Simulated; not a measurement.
# Ca2O4, PBE: a self-consistent calculation at fixed positions

Program: an electronic-structure code (development build), plane waves with its own PAW datasets. The cell is a known structure type with other elements put in, at an estimated volume. It was generated, and needn't be a real material.

## Input

Lengths are in Å, energies in eV and positions fractional. Keys for the starting density, mixing and convergence are left out.

```yaml
crystal:
  lattice:
    - [5.147846, 0.0, 0.0]
    - [0.0, 3.311941, 0.0]
    - [-0.164763, 0.0, 5.272087]
  atoms:
    - { symbol: Ca, position: [0.0, 0.0, 0.0] }
    - { symbol: O, position: [0.761, 0.5, 0.206] }
    - { symbol: O, position: [0.239, 0.5, 0.794] }
    - { symbol: O, position: [0.726, 0.0, 0.704] }
    - { symbol: O, position: [0.274, 0.0, 0.296] }
    - { symbol: Ca, position: [0.5, 0.5, 0.5] }
kpoints:
  mp_grid: { grid: [4, 5, 4], shift: [0.5, 0.0, 0.5] }
magnetization:
  spin_polarized: false
scf:
  occupations: { method: gaussian, width: 0.1302 }
  lower_state_search: "off"
hamiltonian:
  pseudopotentials: { kind: paw }
  xc: pbe
basis:
  ecutwfc: 420
```

## Result

- Free energy: -5898.7374 eV per cell, -983.1229 eV per atom (its zero depends on the PAW datasets)
- Energy extrapolated to zero smearing: -5898.6749 eV per cell
- Valence electrons: 44
- k-points at the start of the run: 24
- Spin: not polarised

Electrons near each atom are the smooth valence density's integral over a sphere (radii in Å: Ca 1.40, O 0.95). The spheres may overlap, only waves up to 11 Å⁻¹ are summed, and the values aren't ionic charges.

| Atom | Electrons |
|---|---|
| Ca 1 | 8.92 |
| O 2 | 5.41 |
| O 3 | 5.41 |
| O 4 | 5.44 |
| O 5 | 5.44 |
| Ca 6 | 9.00 |

Long-wave Fourier components of the smooth valence density, as its integral over the cell times exp(-iG·r), in electrons:

| h k l | d, Å | Re | Im |
|---|---|---|---|
| 0 0 1 | 5.272 | -0.15 | 0.00 |
| 1 0 0 | 5.145 | -0.92 | 0.00 |
| 1 0 -1 | 3.741 | 13.8 | 0.00 |
| 1 0 1 | 3.626 | 13.8 | 0.00 |
| 0 1 0 | 3.312 | 0.02 | 0.00 |
| 0 1 1 | 2.804 | 6.08 | 0.00 |
| 0 1 -1 | 2.804 | 6.08 | 0.00 |
| 1 1 0 | 2.785 | 8.86 | 0.00 |
| 1 -1 0 | 2.785 | 8.86 | 0.00 |
| 0 0 2 | 2.636 | -3.41 | 0.00 |
| 2 0 0 | 2.573 | -5.35 | 0.00 |
| 1 1 -1 | 2.480 | 14.6 | 0.00 |
| 1 -1 -1 | 2.480 | 14.6 | 0.00 |
| 1 1 1 | 2.445 | -14.1 | 0.00 |

This state isn't known to be the ground state.
